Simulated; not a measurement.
# Se2Ti2, HSE06: a self-consistent calculation at fixed positions

Program: an electronic-structure code (development build), plane waves with its own PAW datasets. The cell is strained, with displaced atoms. It was generated, and needn't be a real material.

## Input

Lengths are in Å, energies in eV and positions fractional. Keys for the starting density, mixing and convergence are left out.

```yaml
crystal:
  lattice:
    - [1.81393, 3.141062, -0.061324]
    - [-1.747208, 3.10254, -0.015508]
    - [-0.07683, -0.074387, 6.00707]
  atoms:
    - { symbol: Se, position: [0.003712, 0.043344, 0.02183] }
    - { symbol: Se, position: [0.049936, 0.004356, 0.51255] }
    - { symbol: Ti, position: [0.278725, 0.344096, 0.231608] }
    - { symbol: Ti, position: [0.688387, 0.66234, 0.746794] }
kpoints:
  mp_grid: { grid: [4, 4, 2], shift: [0, 0, 0] }
magnetization:
  spin_polarized: false
scf:
  occupations: { method: fermi_dirac, width: 0.0289 }
hamiltonian:
  pseudopotentials: { kind: paw }
  xc: hse06
basis:
  ecutwfc: 420
```

## Result

The hybrid ran on the mesh above. Its free energy and density were then corrected to a 6×6×3 mesh, by adding the change that a PBE run showed between the two meshes.

- Free energy: -15941.2159 eV per cell, -3985.3040 eV per atom (its zero depends on the PAW datasets)
- Valence electrons: 56
- k-points at the start of the run: 20
- Spin: not polarised

Electrons near each atom are the smooth valence density's integral over a sphere (radii in Å: Se 1.40, Ti 1.40). The spheres may overlap, only waves up to 11 Å⁻¹ are summed, and the values aren't ionic charges.

| Atom | Electrons |
|---|---|
| Se 1 | 15.63 |
| Se 2 | 15.47 |
| Ti 3 | 11.25 |
| Ti 4 | 11.04 |

Long-wave Fourier components of the smooth valence density, as its integral over the cell times exp(-iG·r), in electrons:

| h k l | d, Å | Re | Im |
|---|---|---|---|
| 0 0 1 | 6.004 | 0.89 | -0.76 |
| 1 1 0 | 3.121 | 11.4 | -7.92 |
| 1 0 0 | 3.120 | 17.7 | -4.22 |
| 0 1 0 | 3.064 | 13.7 | -3.17 |
| 0 0 2 | 3.002 | 6.83 | -6.73 |
| 1 0 -1 | 2.808 | 13.2 | 4.11 |
| 1 1 -1 | 2.797 | -10.5 | 0.86 |
| 1 1 1 | 2.742 | 9.44 | 1.45 |
| 0 1 1 | 2.740 | -12.4 | -3.63 |
| 1 0 1 | 2.731 | -12.2 | -0.02 |
| 0 1 -1 | 2.719 | 10.7 | -2.90 |
| 1 0 -2 | 2.201 | 20.8 | 0.65 |
| 1 1 -2 | 2.190 | 23.1 | -2.05 |
| 0 1 2 | 2.155 | 20.2 | -5.37 |

This state isn't known to be the ground state.
